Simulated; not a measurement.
# Al2, r2SCAN: a self-consistent calculation at fixed positions

Program: an electronic-structure code (development build), plane waves with its own PAW datasets. The system is an isolated atom, molecule or cluster in a periodic box.

## Input

Lengths are in Å, energies in eV and positions fractional. Keys for the starting density, mixing and convergence are left out.

```yaml
crystal:
  lattice:
    - [11.643078, 0.0, 0.0]
    - [0.0, 12.114957, 0.0]
    - [0.0, 0.0, 11.976849]
  atoms:
    - { symbol: Al, position: [0.401181, 0.983876, 0.456186] }
    - { symbol: Al, position: [0.591851, 0.108809, 0.423787] }
kpoints:
  mp_grid: { grid: [1, 1, 1], shift: [0.0, 0.0, 0.0] }
magnetization:
  spin_polarized: false
scf:
  occupations: { method: cold, width: 0.2633 }
  lower_state_search: "off"
hamiltonian:
  pseudopotentials: { kind: paw }
  xc: r2scan
basis:
  ecutwfc: 500
```

## Result

- Free energy: -1074.7157 eV per cell, -537.3578 eV per atom (its zero depends on the PAW datasets)
- Energy extrapolated to zero smearing: -1074.6278 eV per cell
- Valence electrons: 6
- k-points at the start of the run: 1
- Spin: not polarised

Electrons near each atom are the smooth valence density's integral over a sphere (radii in Å: Al 1.40). The spheres may overlap, only waves up to 11 Å⁻¹ are summed, and the values aren't ionic charges.

| Atom | Electrons |
|---|---|
| Al 1 | 1.61 |
| Al 2 | 1.61 |

Long-wave Fourier components of the smooth valence density, as its integral over the cell times exp(-iG·r), in electrons:

| h k l | d, Å | Re | Im |
|---|---|---|---|
| 0 1 0 | 12.115 | 4.73 | -1.42 |
| 0 0 1 | 11.977 | -4.95 | -1.96 |
| 1 0 0 | 11.643 | -4.36 | -0.10 |
| 0 1 1 | 8.517 | -4.56 | -0.39 |
| 0 1 -1 | 8.517 | -3.29 | 2.60 |
| 1 1 0 | 8.395 | -2.48 | 0.69 |
| 1 -1 0 | 8.395 | -4.43 | -1.43 |
| 1 0 1 | 8.348 | 3.83 | 1.61 |
| 1 0 -1 | 8.348 | 3.37 | -1.25 |
| 1 1 1 | 6.874 | 2.63 | 0.28 |
| 1 1 -1 | 6.874 | 1.54 | -1.16 |
| 1 -1 1 | 6.874 | 3.26 | 2.69 |
| 1 -1 -1 | 6.874 | 4.04 | -0.26 |
| 0 2 0 | 6.058 | 2.26 | -1.49 |

This state isn't known to be the ground state.
